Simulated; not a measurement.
# Fe4C4O12, PBE +U: a self-consistent calculation at fixed positions

Program: an electronic-structure code (development build), plane waves with its own PAW datasets. The cell matches entry 9014186 of the Crystallography Open Database, at 0.994 times its volume per atom.

## Input

Lengths are in Å, energies in eV and positions fractional. Keys for the starting density, mixing and convergence are left out.

```yaml
crystal:
  lattice:
    - [4.47568238, 2.58404046, 8.77507177]
    - [-2.23784119, 1.29202023, 4.38753588]
    - [0.0, -2.58404046, 4.38753588]
  atoms:
    - { symbol: Fe, position: [0.0, 0.0, 0.0] }
    - { symbol: Fe, position: [0.5, 0.0, 0.0] }
    - { symbol: Fe, position: [0.25, 0.5, 0.5] }
    - { symbol: Fe, position: [0.75, 0.5, 0.5] }
    - { symbol: C, position: [0.125, 0.25, 0.25] }
    - { symbol: C, position: [0.625, 0.25, 0.25] }
    - { symbol: C, position: [0.375, 0.75, 0.75] }
    - { symbol: C, position: [0.875, 0.75, 0.75] }
    - { symbol: O, position: [0.26555, 0.9689, 0.25] }
    - { symbol: O, position: [0.76555, 0.9689, 0.25] }
    - { symbol: O, position: [0.125, 0.5311, 0.9689] }
    - { symbol: O, position: [0.625, 0.5311, 0.9689] }
    - { symbol: O, position: [0.48445, 0.25, 0.5311] }
    - { symbol: O, position: [0.98445, 0.25, 0.5311] }
    - { symbol: O, position: [0.23445, 0.0311, 0.75] }
    - { symbol: O, position: [0.73445, 0.0311, 0.75] }
    - { symbol: O, position: [0.375, 0.4689, 0.0311] }
    - { symbol: O, position: [0.875, 0.4689, 0.0311] }
    - { symbol: O, position: [0.01555, 0.75, 0.4689] }
    - { symbol: O, position: [0.51555, 0.75, 0.4689] }
kpoints:
  mp_grid: { grid: [3, 5, 5], shift: [0.0, 0.0, 0.0] }
magnetization:
  spin_polarized: true
scf:
  occupations: { method: fermi_dirac }
hamiltonian:
  pseudopotentials: { kind: paw }
  xc: pbe
  hubbard:
    projectors: all-electron-ortho-atomic
    sites: [{ species: Fe, l: d, u_eff: 1.46 }]
basis:
  ecutwfc: 420
```

## Result

- Free energy: -25721.7825 eV per cell, -1286.0891 eV per atom (its zero depends on the PAW datasets)
- Energy extrapolated to zero smearing: -25721.7822 eV per cell
- Valence electrons: 152
- k-points at the start of the run: 24
- Spin: collinear, with every site's spin moment under 0.01 μB

Electrons near each atom are the smooth valence density's integral over a sphere (radii in Å: Fe 1.40, C 1.06, O 0.95). The spheres may overlap, only waves up to 11 Å⁻¹ are summed, and the values aren't ionic charges.

| Atom | Electrons |
|---|---|
| Fe 1 | 16.63 |
| Fe 2 | 16.63 |
| Fe 3 | 16.63 |
| Fe 4 | 16.63 |
| C 5 | 6.34 |
| C 6 | 6.34 |
| C 7 | 6.34 |
| C 8 | 6.34 |
| O 9 | 6.08 |
| O 10 | 6.08 |
| O 11 | 6.08 |
| O 12 | 6.08 |
| O 13 | 6.08 |
| O 14 | 6.08 |
| O 15 | 6.08 |
| O 16 | 6.08 |
| O 17 | 6.08 |
| O 18 | 6.08 |
| O 19 | 6.08 |
| O 20 | 6.08 |

Long-wave Fourier components of the smooth valence density, as its integral over the cell times exp(-iG·r), in electrons:

| h k l | d, Å | Re | Im |
|---|---|---|---|
| 2 0 1 | 3.340 | 27.7 | 0.00 |
| 2 1 0 | 3.340 | 27.7 | 0.00 |
| 0 1 1 | 3.340 | 27.7 | 0.00 |
| 2 1 2 | 2.509 | 56.8 | 0.00 |
| 2 2 1 | 2.509 | 56.8 | 0.00 |
| 4 1 1 | 2.509 | 56.8 | 0.00 |
| 0 1 -1 | 2.238 | 24.6 | 0.00 |
| 2 0 -1 | 2.238 | 24.6 | 0.00 |
| 2 -1 0 | 2.238 | 24.6 | 0.00 |
| 4 2 2 | 2.194 | -9.37 | 0.00 |
| 2 0 2 | 1.994 | 28.3 | 0.00 |
| 2 2 0 | 1.994 | -28.3 | 0.00 |
| 4 0 1 | 1.994 | -28.3 | 0.00 |
| 4 1 0 | 1.994 | 28.3 | 0.00 |

This state isn't known to be the ground state.
